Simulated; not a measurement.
# K2NiO2, HSE06: a self-consistent calculation at fixed positions

Program: an electronic-structure code (development build), plane waves with its own PAW datasets. The cell is strained, with displaced atoms. It was generated, and needn't be a real material.

## Input

Lengths are in Å, energies in eV and positions fractional. Keys for the starting density, mixing and convergence are left out.

```yaml
crystal:
  lattice:
    - [0.038491, 3.942377, -0.002717]
    - [3.940695, 0.038491, -0.014918]
    - [2.013819, 1.994846, -6.363581]
  atoms:
    - { symbol: K, position: [0.657136, 0.660106, 0.68596] }
    - { symbol: K, position: [0.359807, 0.331067, 0.317695] }
    - { symbol: Ni, position: [0.005762, 0.996196, 0.996485], spin: 2.0 }
    - { symbol: O, position: [0.885122, 0.871613, 0.26159] }
    - { symbol: O, position: [0.129908, 0.126597, 0.74481] }
kpoints:
  mp_grid: { grid: [3, 3, 2], shift: [0, 0, 0] }
magnetization:
  spin_polarized: true
scf:
  occupations: { method: cold, width: 0.027 }
hamiltonian:
  pseudopotentials: { kind: paw }
  xc: hse06
basis:
  ecutwfc: 420
```

## Result

The hybrid ran on the mesh above. Its free energy and density were then corrected to a 5×5×3 mesh, by adding the change that a PBE run showed between the two meshes.

- Free energy: -10050.7899 eV per cell, -2010.1580 eV per atom (its zero depends on the PAW datasets)
- Valence electrons: 48
- k-points at the start of the run: 10
- Spin: collinear
- Total spin moment of the cell: about 2.0 μB

Electrons near each atom are the smooth valence density's integral over a sphere (radii in Å: K 1.40, Ni 1.38, O 0.95). The spheres may overlap, only waves up to 11 Å⁻¹ are summed, and the values aren't ionic charges. The spin moments are the program's own, from other spheres that don't overlap.

| Atom | Electrons | Spin moment, μB |
|---|---|---|
| K 1 | 7.86 | 0.00 |
| K 2 | 7.87 | 0.00 |
| Ni 3 | 19.01 | 1.37 |
| O 4 | 5.71 | 0.24 |
| O 5 | 5.80 | 0.26 |

Long-wave Fourier components of the smooth valence density, as its integral over the cell times exp(-iG·r), in electrons:

| h k l | d, Å | Re | Im |
|---|---|---|---|
| 0 0 1 | 6.355 | 9.93 | 0.42 |
| 0 1 1 | 3.771 | 14.8 | 0.46 |
| 1 0 1 | 3.766 | 15.5 | -0.28 |
| 1 0 0 | 3.764 | 15.0 | -0.50 |
| 0 1 0 | 3.755 | 15.7 | 0.23 |
| 0 0 2 | 3.177 | -2.91 | 1.18 |
| 0 1 2 | 2.896 | 16.0 | 1.18 |
| 1 0 2 | 2.888 | 15.9 | -0.02 |
| 1 0 -1 | 2.884 | 16.2 | -0.99 |
| 0 1 -1 | 2.874 | 16.2 | 0.23 |
| 1 1 1 | 2.814 | 31.2 | -0.76 |
| 1 -1 0 | 2.760 | 30.6 | -1.97 |
| 1 1 2 | 2.579 | 7.82 | 0.66 |
| 1 1 0 | 2.567 | 8.93 | -0.07 |

This state isn't known to be the ground state.
